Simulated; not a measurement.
# PtK2Tl6, r2SCAN: a self-consistent calculation at fixed positions

Program: an electronic-structure code (development build), plane waves with its own PAW datasets. The cell is a known structure type with other elements put in, at an estimated volume. It was generated, and needn't be a real material.

## Input

Lengths are in Å, energies in eV and positions fractional. Keys for the starting density, mixing and convergence are left out.

```yaml
crystal:
  lattice:
    - [0.0, 5.078796, 5.078796]
    - [5.078796, 0.0, 5.078796]
    - [5.078796, 5.078796, 0.0]
  atoms:
    - { symbol: Pt, position: [0.0, 0.0, 0.0] }
    - { symbol: K, position: [0.25, 0.25, 0.25] }
    - { symbol: K, position: [0.75, 0.75, 0.75] }
    - { symbol: Tl, position: [0.76, 0.24, 0.24] }
    - { symbol: Tl, position: [0.24, 0.76, 0.24] }
    - { symbol: Tl, position: [0.24, 0.76, 0.76] }
    - { symbol: Tl, position: [0.76, 0.24, 0.76] }
    - { symbol: Tl, position: [0.24, 0.24, 0.76] }
    - { symbol: Tl, position: [0.76, 0.76, 0.24] }
kpoints:
  mp_grid: { grid: [3, 3, 3], shift: [0.0, 0.0, 0.0] }
magnetization:
  spin_polarized: false
scf:
  occupations: { method: fermi_dirac }
  lower_state_search: "off"
hamiltonian:
  pseudopotentials: { kind: paw }
  xc: r2scan
basis:
  ecutwfc: 500
```

## Result

- Free energy: -84370.0020 eV per cell, -9374.4447 eV per atom (its zero depends on the PAW datasets)
- Energy extrapolated to zero smearing: -84369.8666 eV per cell
- Valence electrons: 114
- k-points at the start of the run: 4
- Spin: not polarised

Electrons near each atom are the smooth valence density's integral over a sphere (radii in Å: Pt 1.40, K 1.40, Tl 1.40). The spheres may overlap, only waves up to 11 Å⁻¹ are summed, and the values aren't ionic charges.

| Atom | Electrons |
|---|---|
| Pt 1 | 17.88 |
| K 2 | 7.87 |
| K 3 | 7.87 |
| Tl 4 | 11.41 |
| Tl 5 | 11.41 |
| Tl 6 | 11.41 |
| Tl 7 | 11.41 |
| Tl 8 | 11.41 |
| Tl 9 | 11.41 |

Long-wave Fourier components of the smooth valence density, as its integral over the cell times exp(-iG·r), in electrons:

| h k l | d, Å | Re | Im |
|---|---|---|---|
| 0 0 1 | 5.864 | 19.6 | 0.00 |
| 0 1 0 | 5.864 | 19.6 | 0.00 |
| 1 0 0 | 5.864 | 19.6 | 0.00 |
| 1 1 1 | 5.864 | 19.6 | 0.00 |
| 0 1 1 | 5.079 | 21.6 | 0.00 |
| 1 0 1 | 5.079 | 21.6 | 0.00 |
| 1 1 0 | 5.079 | 21.6 | 0.00 |
| 1 2 1 | 3.591 | 8.10 | 0.00 |
| 2 1 1 | 3.591 | 8.10 | 0.00 |
| 0 1 -1 | 3.591 | 8.10 | 0.00 |
| 1 0 -1 | 3.591 | 8.10 | 0.00 |
| 1 1 2 | 3.591 | 8.10 | 0.00 |
| 1 -1 0 | 3.591 | 8.10 | 0.00 |
| 0 1 2 | 3.063 | 10.3 | 0.00 |

This state isn't known to be the ground state.
